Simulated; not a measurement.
# HfZn, PBE0: a self-consistent calculation at fixed positions

Program: an electronic-structure code (development build), plane waves with its own PAW datasets. The cell is a known structure type with other elements put in, at an estimated volume. It was generated, and needn't be a real material.

## Input

Lengths are in Å, energies in eV and positions fractional. Keys for the starting density, mixing and convergence are left out.

```yaml
crystal:
  lattice:
    - [0.0, 2.401004, 2.401004]
    - [2.401004, 0.0, 2.401004]
    - [2.401004, 2.401004, 0.0]
  atoms:
    - { symbol: Hf, position: [0.0, 0.0, 0.0] }
    - { symbol: Zn, position: [0.5, 0.5, 0.5] }
kpoints:
  mp_grid: { grid: [4, 4, 4], shift: [0, 0, 0] }
magnetization:
  spin_polarized: false
scf:
  occupations: { method: fermi_dirac }
hamiltonian:
  pseudopotentials: { kind: paw }
  xc: pbe0
basis:
  ecutwfc: 420
```

## Result

The hybrid ran on the mesh above. Its free energy and density were then corrected to a 6×6×6 mesh, by adding the change that a PBE run showed between the two meshes.

- Free energy: -19035.3549 eV per cell, -9517.6774 eV per atom (its zero depends on the PAW datasets)
- Valence electrons: 38
- k-points at the start of the run: 8
- Spin: not polarised

Electrons near each atom are the smooth valence density's integral over a sphere (radii in Å: Hf 1.40, Zn 1.40). The spheres may overlap, only waves up to 11 Å⁻¹ are summed, and the values aren't ionic charges.

| Atom | Electrons |
|---|---|
| Hf 1 | 24.55 |
| Zn 2 | 12.43 |

Long-wave Fourier components of the smooth valence density, as its integral over the cell times exp(-iG·r), in electrons:

| h k l | d, Å | Re | Im |
|---|---|---|---|
| 0 0 1 | 2.772 | 8.40 | 0.00 |
| 0 1 0 | 2.772 | 8.40 | 0.00 |
| 1 0 0 | 2.772 | 8.40 | 0.00 |
| 1 1 1 | 2.772 | 8.40 | 0.00 |
| 0 1 1 | 2.401 | 21.9 | 0.00 |
| 1 0 1 | 2.401 | 21.9 | 0.00 |
| 1 1 0 | 2.401 | 21.9 | 0.00 |
| 0 1 -1 | 1.698 | 15.2 | 0.00 |
| 1 0 -1 | 1.698 | 15.2 | 0.00 |
| 1 1 2 | 1.698 | 15.2 | 0.00 |
| 1 2 1 | 1.698 | 15.2 | 0.00 |
| 1 -1 0 | 1.698 | 15.2 | 0.00 |
| 2 1 1 | 1.698 | 15.2 | 0.00 |
| 0 1 2 | 1.448 | 2.67 | 0.00 |

This state isn't known to be the ground state.
